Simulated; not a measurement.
# Nb6Pb2, r2SCAN: a self-consistent calculation at fixed positions

Program: an electronic-structure code (development build), plane waves with its own PAW datasets. The cell matches entry 1522362 of the Crystallography Open Database, at 0.985 times its volume per atom.

## Input

Lengths are in Å, energies in eV and positions fractional. Keys for the starting density, mixing and convergence are left out.

```yaml
crystal:
  lattice:
    - [5.29275, 0.0, 0.0]
    - [0.0, 5.29275, 0.0]
    - [0.0, 0.0, 5.29275]
  atoms:
    - { symbol: Nb, position: [0.25, 0.0, 0.5] }
    - { symbol: Nb, position: [0.5, 0.75, 0.0] }
    - { symbol: Nb, position: [0.75, 0.0, 0.5] }
    - { symbol: Nb, position: [0.5, 0.25, 0.0] }
    - { symbol: Nb, position: [0.0, 0.5, 0.75] }
    - { symbol: Nb, position: [0.0, 0.5, 0.25] }
    - { symbol: Pb, position: [0.0, 0.0, 0.0] }
    - { symbol: Pb, position: [0.5, 0.5, 0.5] }
kpoints:
  mp_grid: { grid: [4, 4, 4], shift: [0.0, 0.0, 0.0] }
magnetization:
  spin_polarized: false
scf:
  occupations: { method: gaussian, width: 0.1607 }
  lower_state_search: "off"
hamiltonian:
  pseudopotentials: { kind: paw }
  xc: r2scan
basis:
  ecutwfc: 500
```

## Result

- Free energy: -51223.2695 eV per cell, -6402.9087 eV per atom (its zero depends on the PAW datasets)
- Energy extrapolated to zero smearing: -51223.2076 eV per cell
- Valence electrons: 106
- k-points at the start of the run: 10
- Spin: not polarised

Electrons near each atom are the smooth valence density's integral over a sphere (radii in Å: Nb 1.40, Pb 1.40). The spheres may overlap, only waves up to 11 Å⁻¹ are summed, and the values aren't ionic charges.

| Atom | Electrons |
|---|---|
| Nb 1 | 11.44 |
| Nb 2 | 11.44 |
| Nb 3 | 11.44 |
| Nb 4 | 11.44 |
| Nb 5 | 11.44 |
| Nb 6 | 11.44 |
| Pb 7 | 12.47 |
| Pb 8 | 12.47 |

Long-wave Fourier components of the smooth valence density, as its integral over the cell times exp(-iG·r), in electrons:

| h k l | d, Å | Re | Im |
|---|---|---|---|
| 0 1 1 | 3.743 | 1.46 | 0.00 |
| 0 1 -1 | 3.743 | 1.46 | 0.00 |
| 1 0 1 | 3.743 | 1.46 | 0.00 |
| 1 0 -1 | 3.743 | 1.46 | 0.00 |
| 1 1 0 | 3.743 | 1.46 | 0.00 |
| 1 -1 0 | 3.743 | 1.46 | 0.00 |
| 0 0 2 | 2.646 | 24.6 | 0.00 |
| 0 2 0 | 2.646 | 24.6 | 0.00 |
| 2 0 0 | 2.646 | 24.6 | 0.00 |
| 0 1 2 | 2.367 | 19.6 | 0.00 |
| 0 1 -2 | 2.367 | 19.6 | 0.00 |
| 0 2 1 | 2.367 | -19.6 | 0.00 |
| 0 2 -1 | 2.367 | -19.6 | 0.00 |
| 1 0 2 | 2.367 | -19.6 | 0.00 |

This state isn't known to be the ground state.
